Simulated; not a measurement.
# Y2Be2O6, r2SCAN: a self-consistent calculation at fixed positions

Program: an electronic-structure code (development build), plane waves with its own PAW datasets. The cell is a known structure type with other elements put in, at an estimated volume, with no exact symmetry. It was generated, and needn't be a real material.

## Input

Lengths are in Å, energies in eV and positions fractional. Keys for the starting density, mixing and convergence are left out.

```yaml
crystal:
  lattice:
    - [1.74502562, 2.96101192, 0.01721618]
    - [-3.46673246, -0.01346821, 4.01e-06]
    - [-1.303e-05, 0.06218373, 10.75786584]
  atoms:
    - { symbol: "Y", position: [0.967764, 0.015326, 0.016935] }
    - { symbol: "Y", position: [0.954705, 0.000484, 0.507706] }
    - { symbol: Be, position: [0.64512, 0.337175, 0.236955] }
    - { symbol: Be, position: [0.383996, 0.677934, 0.730402] }
    - { symbol: O, position: [0.989656, 0.998187, 0.266548] }
    - { symbol: O, position: [0.970772, 0.998802, 0.756159] }
    - { symbol: O, position: [0.687314, 0.374817, 0.068443] }
    - { symbol: O, position: [0.265528, 0.624835, 0.565027] }
    - { symbol: O, position: [0.675646, 0.355264, 0.427846] }
    - { symbol: O, position: [0.37957, 0.667892, 0.906735] }
kpoints:
  mp_grid: { grid: [6, 6, 2], shift: [0.0, 0.5, 0.0] }
magnetization:
  spin_polarized: true
scf:
  occupations: { method: cold, width: 0.0189 }
hamiltonian:
  pseudopotentials: { kind: paw }
  xc: r2scan
basis:
  ecutwfc: 500
```

## Result

- Free energy: -11324.4078 eV per cell, -1132.4408 eV per atom (its zero depends on the PAW datasets)
- Energy extrapolated to zero smearing: -11324.4078 eV per cell
- Valence electrons: 62
- k-points at the start of the run: 36
- Spin: collinear
- Total spin moment of the cell: about 2.0 μB

Electrons near each atom are the smooth valence density's integral over a sphere (radii in Å: Y 1.40, Be 1.31, O 0.95). The spheres may overlap, only waves up to 11 Å⁻¹ are summed, and the values aren't ionic charges. The spin moments are the program's own, from other spheres that don't overlap.

| Atom | Electrons | Spin moment, μB |
|---|---|---|
| Y 1 | 9.53 | 0.00 |
| Y 2 | 9.63 | 0.00 |
| Be 3 | 1.98 | -0.01 |
| Be 4 | 2.32 | -0.01 |
| O 5 | 5.59 | 0.23 |
| O 6 | 5.55 | 0.45 |
| O 7 | 5.94 | 0.06 |
| O 8 | 5.90 | 0.17 |
| O 9 | 5.72 | 0.50 |
| O 10 | 5.67 | 0.44 |

Long-wave Fourier components of the smooth valence density, as its integral over the cell times exp(-iG·r), in electrons:

| h k l | d, Å | Re | Im |
|---|---|---|---|
| 0 0 1 | 10.757 | -0.94 | -0.01 |
| 0 0 2 | 5.379 | 16.2 | -0.17 |
| 0 0 3 | 3.586 | -1.54 | -1.31 |
| 1 -1 0 | 3.000 | 11.2 | 3.73 |
| 0 1 0 | 2.980 | 7.63 | -0.07 |
| 1 0 0 | 2.954 | 11.0 | 4.30 |
| 1 -1 1 | 2.894 | -6.88 | -0.43 |
| 1 -1 -1 | 2.886 | 9.89 | 0.66 |
| 0 1 1 | 2.876 | -6.60 | -0.29 |
| 0 1 -1 | 2.867 | 7.19 | 0.19 |
| 1 0 1 | 2.857 | 4.63 | 0.56 |
| 1 0 -1 | 2.840 | -9.10 | 2.20 |
| 0 0 4 | 2.689 | 12.5 | -6.33 |
| 1 -1 2 | 2.627 | -4.52 | 1.25 |

This state isn't known to be the ground state.
